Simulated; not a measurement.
# HgYb, a composed functional: a self-consistent calculation at fixed positions

Program: an electronic-structure code (development build), plane waves with its own PAW datasets. The cell matches entry 1537666 of the Crystallography Open Database, at 1.044 times its volume per atom.

## Input

Lengths are in Å, energies in eV and positions fractional. Keys for the starting density, mixing and convergence are left out.

```yaml
crystal:
  lattice:
    - [3.788759, 0.0, 0.0]
    - [0.0, 3.788759, 0.0]
    - [0.0, 0.0, 3.788759]
  atoms:
    - { symbol: Hg, position: [0.0, 0.0, 0.0] }
    - { symbol: Yb, position: [0.5, 0.5, 0.5] }
kpoints:
  mp_grid: { grid: [5, 5, 5], shift: [0.0, 0.0, 0.0] }
magnetization:
  spin_polarized: false
scf:
  occupations: { method: fermi_dirac }
  lower_state_search: standard
hamiltonian:
  pseudopotentials: { kind: paw }
  xc: { exchange: r2scan, correlation: pbe }
basis:
  ecutwfc: 500
```

## Result

- Free energy: -27630.7336 eV per cell, -13815.3668 eV per atom (its zero depends on the PAW datasets)
- Energy extrapolated to zero smearing: -27630.6780 eV per cell
- Valence electrons: 44
- k-points at the start of the run: 10
- Spin: not polarised

Electrons near each atom are the smooth valence density's integral over a sphere (radii in Å: Hg 1.40, Yb 1.40). The spheres may overlap, only waves up to 11 Å⁻¹ are summed, and the values aren't ionic charges.

| Atom | Electrons |
|---|---|
| Hg 1 | 18.63 |
| Yb 2 | 21.94 |

Long-wave Fourier components of the smooth valence density, as its integral over the cell times exp(-iG·r), in electrons:

| h k l | d, Å | Re | Im |
|---|---|---|---|
| 0 0 1 | 3.789 | -3.69 | 0.00 |
| 0 1 0 | 3.789 | -3.69 | 0.00 |
| 1 0 0 | 3.789 | -3.69 | 0.00 |
| 0 1 1 | 2.679 | 26.5 | 0.00 |
| 0 1 -1 | 2.679 | 26.5 | 0.00 |
| 1 0 1 | 2.679 | 26.5 | 0.00 |
| 1 0 -1 | 2.679 | 26.5 | 0.00 |
| 1 1 0 | 2.679 | 26.5 | 0.00 |
| 1 -1 0 | 2.679 | 26.5 | 0.00 |
| 1 1 1 | 2.187 | -4.37 | 0.00 |
| 1 1 -1 | 2.187 | -4.37 | 0.00 |
| 1 -1 1 | 2.187 | -4.37 | 0.00 |
| 1 -1 -1 | 2.187 | -4.37 | 0.00 |
| 0 0 2 | 1.894 | 18.3 | 0.00 |

This state isn't known to be the ground state.
